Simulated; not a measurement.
# GeCu2Se4Hg, a composed functional: a self-consistent calculation at fixed positions

Program: an electronic-structure code (development build), plane waves with its own PAW datasets. The cell is a known structure type with other elements put in, at an estimated volume. It was generated, and needn't be a real material.

## Input

Lengths are in Å, energies in eV and positions fractional. Keys for the starting density, mixing and convergence are left out.

```yaml
crystal:
  lattice:
    - [0.0, 5.740321, 0.0]
    - [5.740321, 0.0, 0.0]
    - [2.870161, 2.870161, -5.519075]
  atoms:
    - { symbol: Ge, position: [0.5, 0.5, 0.0] }
    - { symbol: Cu, position: [0.25, 0.75, 0.5] }
    - { symbol: Cu, position: [0.75, 0.25, 0.5] }
    - { symbol: Se, position: [0.4042, 0.4042, 0.7326] }
    - { symbol: Se, position: [0.5958, 0.1368, 0.2674] }
    - { symbol: Se, position: [0.8632, 0.8632, 0.7326] }
    - { symbol: Se, position: [0.1368, 0.5958, 0.2674] }
    - { symbol: Hg, position: [0.0, 0.0, 0.0] }
kpoints:
  mp_grid: { grid: [4, 4, 3], shift: [0.0, 0.0, 0.5] }
magnetization:
  spin_polarized: false
scf:
  occupations: { method: fermi_dirac }
  lower_state_search: "off"
hamiltonian:
  pseudopotentials: { kind: paw }
  xc: { exchange: r2scan, correlation: pbe }
basis:
  ecutwfc: 500
```

## Result

- Free energy: -53302.6576 eV per cell, -6662.8322 eV per atom (its zero depends on the PAW datasets)
- Energy extrapolated to zero smearing: -53302.6560 eV per cell
- Valence electrons: 136
- k-points at the start of the run: 17
- Spin: not polarised

Electrons near each atom are the smooth valence density's integral over a sphere (radii in Å: Ge 1.40, Cu 1.40, Se 1.40, Hg 1.40). The spheres may overlap, only waves up to 11 Å⁻¹ are summed, and the values aren't ionic charges.

| Atom | Electrons |
|---|---|
| Ge 1 | 13.04 |
| Cu 2 | 18.57 |
| Cu 3 | 18.57 |
| Se 4 | 15.17 |
| Se 5 | 15.17 |
| Se 6 | 15.17 |
| Se 7 | 15.17 |
| Hg 8 | 18.57 |

Long-wave Fourier components of the smooth valence density, as its integral over the cell times exp(-iG·r), in electrons:

| h k l | d, Å | Re | Im |
|---|---|---|---|
| 0 0 1 | 5.519 | -11.7 | 0.00 |
| 0 1 1 | 5.093 | 0.08 | 0.00 |
| 1 0 1 | 5.093 | 0.08 | 0.00 |
| 0 1 0 | 5.093 | 0.08 | 0.00 |
| 1 0 0 | 5.093 | 0.08 | 0.00 |
| 1 1 1 | 4.059 | -5.59 | 0.00 |
| 1 -1 0 | 4.059 | -5.59 | 0.00 |
| 1 1 2 | 3.270 | 53.5 | -44.9 |
| 1 1 0 | 3.270 | 53.5 | 44.9 |
| 1 -1 1 | 3.270 | 53.5 | 44.9 |
| 1 -1 -1 | 3.270 | 53.5 | -44.9 |
| 0 1 2 | 3.098 | 7.80 | 0.00 |
| 0 1 -1 | 3.098 | 7.80 | 0.00 |
| 1 0 2 | 3.098 | 7.80 | 0.00 |

This state isn't known to be the ground state.
